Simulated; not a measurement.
# La2B4C4, r2SCAN: a self-consistent calculation at fixed positions

Program: an electronic-structure code (development build), plane waves with its own PAW datasets. The cell matches entry 1526157 of the Crystallography Open Database, at 1.016 times its volume per atom.

## Input

Lengths are in Å, energies in eV and positions fractional. Keys for the starting density, mixing and convergence are left out.

```yaml
crystal:
  lattice:
    - [5.43127501, 0.0, 0.0]
    - [0.0, 5.43127501, 0.0]
    - [0.0, 0.0, 3.98015335]
  atoms:
    - { symbol: La, position: [0.0, 0.0, 0.0] }
    - { symbol: La, position: [0.5, 0.5, 0.0] }
    - { symbol: B, position: [0.3613, 0.8613, 0.5] }
    - { symbol: B, position: [0.1387, 0.3613, 0.5] }
    - { symbol: B, position: [0.6387, 0.1387, 0.5] }
    - { symbol: B, position: [0.8613, 0.6387, 0.5] }
    - { symbol: C, position: [0.1601, 0.6601, 0.5] }
    - { symbol: C, position: [0.3399, 0.1601, 0.5] }
    - { symbol: C, position: [0.8399, 0.3399, 0.5] }
    - { symbol: C, position: [0.6601, 0.8399, 0.5] }
kpoints:
  mp_grid: { grid: [4, 4, 5], shift: [0.5, 0.5, 0.0] }
magnetization:
  spin_polarized: false
scf:
  occupations: { method: fermi_dirac }
  lower_state_search: "off"
hamiltonian:
  pseudopotentials: { kind: paw }
  xc: r2scan
basis:
  ecutwfc: 500
```

## Result

- Free energy: -14167.4782 eV per cell, -1416.7478 eV per atom (its zero depends on the PAW datasets)
- Energy extrapolated to zero smearing: -14167.4451 eV per cell
- Valence electrons: 50
- k-points at the start of the run: 9
- Spin: not polarised

Electrons near each atom are the smooth valence density's integral over a sphere (radii in Å: La 1.40, B 1.15, C 1.06). The spheres may overlap, only waves up to 11 Å⁻¹ are summed, and the values aren't ionic charges.

| Atom | Electrons |
|---|---|
| La 1 | 8.27 |
| La 2 | 8.27 |
| B 3 | 3.69 |
| B 4 | 3.69 |
| B 5 | 3.69 |
| B 6 | 3.69 |
| C 7 | 4.26 |
| C 8 | 4.26 |
| C 9 | 4.26 |
| C 10 | 4.26 |

Long-wave Fourier components of the smooth valence density, as its integral over the cell times exp(-iG·r), in electrons:

| h k l | d, Å | Re | Im |
|---|---|---|---|
| 0 0 1 | 3.980 | -7.97 | 0.00 |
| 1 1 0 | 3.841 | 4.93 | 0.00 |
| 1 -1 0 | 3.841 | 4.93 | 0.00 |
| 1 1 1 | 2.764 | 11.4 | 0.00 |
| 1 1 -1 | 2.764 | 11.4 | 0.00 |
| 1 -1 1 | 2.764 | 11.4 | 0.00 |
| 1 -1 -1 | 2.764 | 11.4 | 0.00 |
| 0 2 0 | 2.716 | 1.86 | 0.00 |
| 2 0 0 | 2.716 | 1.86 | 0.00 |
| 1 2 0 | 2.429 | -2.93 | 0.00 |
| 1 -2 0 | 2.429 | 2.93 | 0.00 |
| 2 1 0 | 2.429 | 2.93 | 0.00 |
| 2 -1 0 | 2.429 | -2.93 | 0.00 |
| 0 2 1 | 2.243 | 7.59 | 0.00 |

This state isn't known to be the ground state.
